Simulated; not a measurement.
# K4HgP2, PBE0: a self-consistent calculation at fixed positions

Program: an electronic-structure code (development build), plane waves with its own PAW datasets. The cell is strained, with displaced atoms. It was generated, and needn't be a real material.

## Input

Lengths are in Å, energies in eV and positions fractional. Keys for the starting density, mixing and convergence are left out.

```yaml
crystal:
  lattice:
    - [2.840748, 4.88246, -0.006653]
    - [-2.921882, 4.929303, 0.004401]
    - [0.009516, -3.272646, 8.992354]
  atoms:
    - { symbol: K, position: [0.402409, 0.376608, 0.161839] }
    - { symbol: K, position: [0.593755, 0.604293, 0.815131] }
    - { symbol: Hg, position: [0.981319, 0.013586, 0.002517] }
    - { symbol: P, position: [0.072197, 0.094943, 0.246745] }
    - { symbol: P, position: [0.898123, 0.915955, 0.747881] }
    - { symbol: K, position: [0.207541, 0.208098, 0.621893] }
    - { symbol: K, position: [0.794233, 0.800005, 0.376606] }
kpoints:
  mp_grid: { grid: [3, 3, 1], shift: [0, 0, 0] }
magnetization:
  spin_polarized: false
scf:
  occupations: { method: methfessel_paxton, width: 0.2766 }
hamiltonian:
  pseudopotentials: { kind: paw }
  xc: pbe0
basis:
  ecutwfc: 420
```

## Result

The hybrid ran on the mesh above. Its free energy and density were then corrected to a 4×4×2 mesh, by adding the change that a PBE run showed between the two meshes.

- Free energy: -21484.5336 eV per cell, -3069.2191 eV per atom (its zero depends on the PAW datasets)
- Valence electrons: 66
- k-points at the start of the run: 5
- Spin: not polarised

Electrons near each atom are the smooth valence density's integral over a sphere (radii in Å: K 1.40, Hg 1.40, P 1.39). The spheres may overlap, only waves up to 11 Å⁻¹ are summed, and the values aren't ionic charges.

| Atom | Electrons |
|---|---|
| K 1 | 7.84 |
| K 2 | 7.84 |
| Hg 3 | 18.95 |
| P 4 | 4.65 |
| P 5 | 4.52 |
| K 6 | 7.83 |
| K 7 | 7.83 |

Long-wave Fourier components of the smooth valence density, as its integral over the cell times exp(-iG·r), in electrons:

| h k l | d, Å | Re | Im |
|---|---|---|---|
| 0 0 1 | 8.992 | 14.7 | 0.20 |
| 0 1 0 | 4.923 | 16.4 | -2.35 |
| 1 0 0 | 4.850 | 15.1 | 2.38 |
| 1 1 -1 | 4.827 | 16.1 | 0.95 |
| 0 1 -1 | 4.687 | 11.3 | -1.02 |
| 1 0 -1 | 4.638 | 9.68 | 2.44 |
| 1 1 0 | 4.609 | 11.2 | 1.30 |
| 0 0 2 | 4.496 | 1.61 | -1.84 |
| 0 1 1 | 4.025 | 6.02 | -3.12 |
| 1 0 1 | 3.975 | 6.83 | 0.24 |
| 1 1 -2 | 3.968 | 6.98 | 1.47 |
| 0 1 -2 | 3.663 | 32.7 | -1.84 |
| 1 0 -2 | 3.647 | 32.0 | 0.25 |
| 1 1 1 | 3.628 | 32.4 | 1.22 |

This state isn't known to be the ground state.
